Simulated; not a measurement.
# Ba2BiYO6, PBE: a self-consistent calculation at fixed positions

Program: an electronic-structure code (development build), plane waves with its own PAW datasets. The cell is strained, with displaced atoms. It was generated, and needn't be a real material.

## Input

Lengths are in Å, energies in eV and positions fractional. Keys for the starting density, mixing and convergence are left out.

```yaml
crystal:
  lattice:
    - [-0.012477, 4.170726, 4.127496]
    - [4.133055, 0.006084, 4.108935]
    - [4.143604, 4.162715, -0.004465]
  atoms:
    - { symbol: Ba, position: [0.266483, 0.237283, 0.223124] }
    - { symbol: Ba, position: [0.756682, 0.756103, 0.76338] }
    - { symbol: Bi, position: [0.984717, 0.014918, 0.000166] }
    - { symbol: "Y", position: [0.505491, 0.508725, 0.479139] }
    - { symbol: O, position: [0.763564, 0.222405, 0.225471] }
    - { symbol: O, position: [0.24847, 0.76725, 0.251818] }
    - { symbol: O, position: [0.264912, 0.724227, 0.740207] }
    - { symbol: O, position: [0.739209, 0.235983, 0.753389] }
    - { symbol: O, position: [0.256083, 0.234791, 0.785554] }
    - { symbol: O, position: [0.776277, 0.742868, 0.236977] }
kpoints:
  mp_grid: { grid: [4, 4, 4], shift: [0.0, 0.5, 0.0] }
magnetization:
  spin_polarized: false
scf:
  occupations: { method: fermi_dirac }
  lower_state_search: "off"
hamiltonian:
  pseudopotentials: { kind: paw }
  xc: pbe
basis:
  ecutwfc: 420
```

## Result

- Free energy: -31555.2246 eV per cell, -3155.5225 eV per atom (its zero depends on the PAW datasets)
- Energy extrapolated to zero smearing: -31555.2246 eV per cell
- Valence electrons: 82
- k-points at the start of the run: 32
- Spin: not polarised

Electrons near each atom are the smooth valence density's integral over a sphere (radii in Å: Ba 1.40, Bi 1.40, Y 1.40, O 0.95). The spheres may overlap, only waves up to 11 Å⁻¹ are summed, and the values aren't ionic charges.

| Atom | Electrons |
|---|---|
| Ba 1 | 7.43 |
| Ba 2 | 7.41 |
| Bi 3 | 13.78 |
| Y 4 | 9.75 |
| O 5 | 5.90 |
| O 6 | 5.75 |
| O 7 | 5.71 |
| O 8 | 5.75 |
| O 9 | 5.74 |
| O 10 | 5.79 |

Long-wave Fourier components of the smooth valence density, as the integral over the cell of the density times exp(-iG·r), in electrons:

| h k l | d, Å | Re | Im |
|---|---|---|---|
| 1 0 0 | 4.799 | 3.09 | 1.19 |
| 0 0 1 | 4.786 | 7.08 | -1.00 |
| 1 1 1 | 4.779 | -0.18 | -0.09 |
| 0 1 0 | 4.770 | 5.31 | -0.51 |
| 1 0 1 | 4.164 | 16.8 | 0.14 |
| 0 1 1 | 4.144 | 17.4 | -4.25 |
| 1 1 0 | 4.120 | 16.9 | 1.40 |
| 1 -1 0 | 2.938 | 10.4 | 1.23 |
| 1 1 2 | 2.937 | 10.2 | -2.94 |
| 2 1 1 | 2.934 | 10.5 | 2.48 |
| 1 0 -1 | 2.930 | 10.5 | 1.62 |
| 0 1 -1 | 2.924 | 10.5 | -2.59 |
| 1 2 1 | 2.914 | 10.5 | -3.48 |
| 2 0 1 | 2.511 | 1.50 | 1.12 |

This state isn't known to be the ground state.
